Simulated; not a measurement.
# Cd2Ni6N2, PBE: a self-consistent calculation at fixed positions

Program: an electronic-structure code (development build), plane waves with its own PAW datasets. The cell is disordered. It was generated, and needn't be a real material.

## Input

Lengths are in Å, energies in eV and positions fractional. Keys for the starting density, mixing and convergence are left out.

```yaml
crystal:
  lattice:
    - [4.419038, 0.447095, -0.26586]
    - [-0.805269, 4.724672, 0.944239]
    - [0.790432, -0.849665, 5.559215]
  atoms:
    - { symbol: Cd, position: [0.722961, 0.376851, 0.38041] }
    - { symbol: Cd, position: [0.718761, 0.700322, 0.918101] }
    - { symbol: Ni, position: [0.231429, 0.08933, 0.425304] }
    - { symbol: Ni, position: [0.624344, 0.216562, 0.800259] }
    - { symbol: Ni, position: [0.71501, 0.873883, 0.451551] }
    - { symbol: Ni, position: [0.241422, 0.85968, 0.794056] }
    - { symbol: Ni, position: [0.9875, 0.122866, 0.070334] }
    - { symbol: Ni, position: [0.232342, 0.573724, 0.469843] }
    - { symbol: "N", position: [0.5256, 0.025239, 0.140847] }
    - { symbol: "N", position: [0.377577, 0.462814, 0.140251] }
kpoints:
  mp_grid: { grid: [4, 4, 3], shift: [0.0, 0.0, 0.5] }
magnetization:
  spin_polarized: false
scf:
  occupations: { method: fermi_dirac }
  lower_state_search: "off"
hamiltonian:
  pseudopotentials: { kind: paw }
  xc: pbe
basis:
  ecutwfc: 420
```

## Result

- Free energy: -52306.2184 eV per cell, -5230.6218 eV per atom (its zero depends on the PAW datasets)
- Energy extrapolated to zero smearing: -52306.0126 eV per cell
- Valence electrons: 158
- k-points at the start of the run: 26
- Spin: not polarised

Electrons near each atom are the smooth valence density's integral over a sphere (radii in Å: Cd 1.40, Ni 1.38, N 1.02). The spheres may overlap, only waves up to 11 Å⁻¹ are summed, and the values aren't ionic charges.

| Atom | Electrons |
|---|---|
| Cd 1 | 19.36 |
| Cd 2 | 19.18 |
| Ni 3 | 17.92 |
| Ni 4 | 17.70 |
| Ni 5 | 17.81 |
| Ni 6 | 17.78 |
| Ni 7 | 17.81 |
| Ni 8 | 17.80 |
| N 9 | 4.66 |
| N 10 | 4.59 |

Long-wave Fourier components of the smooth valence density, as its integral over the cell times exp(-iG·r), in electrons:

| h k l | d, Å | Re | Im |
|---|---|---|---|
| 0 0 1 | 5.665 | -14.0 | -1.18 |
| 0 1 0 | 4.868 | 18.2 | -1.77 |
| 1 0 0 | 4.426 | -7.45 | 10.7 |
| 0 1 1 | 3.742 | -7.38 | 5.44 |
| 0 1 -1 | 3.644 | 24.9 | -7.15 |
| 1 0 1 | 3.606 | 6.40 | 4.28 |
| 1 -1 0 | 3.413 | 1.53 | -5.55 |
| 1 0 -1 | 3.380 | 4.40 | 24.4 |
| 1 1 0 | 3.152 | 14.2 | -8.45 |
| 1 -1 1 | 2.966 | 26.8 | -17.2 |
| 1 -1 -1 | 2.882 | -4.33 | 16.1 |
| 1 1 1 | 2.834 | 0.51 | -6.10 |
| 0 0 2 | 2.833 | 23.7 | 45.3 |
| 1 1 -1 | 2.682 | 14.0 | -17.7 |

This state isn't known to be the ground state.
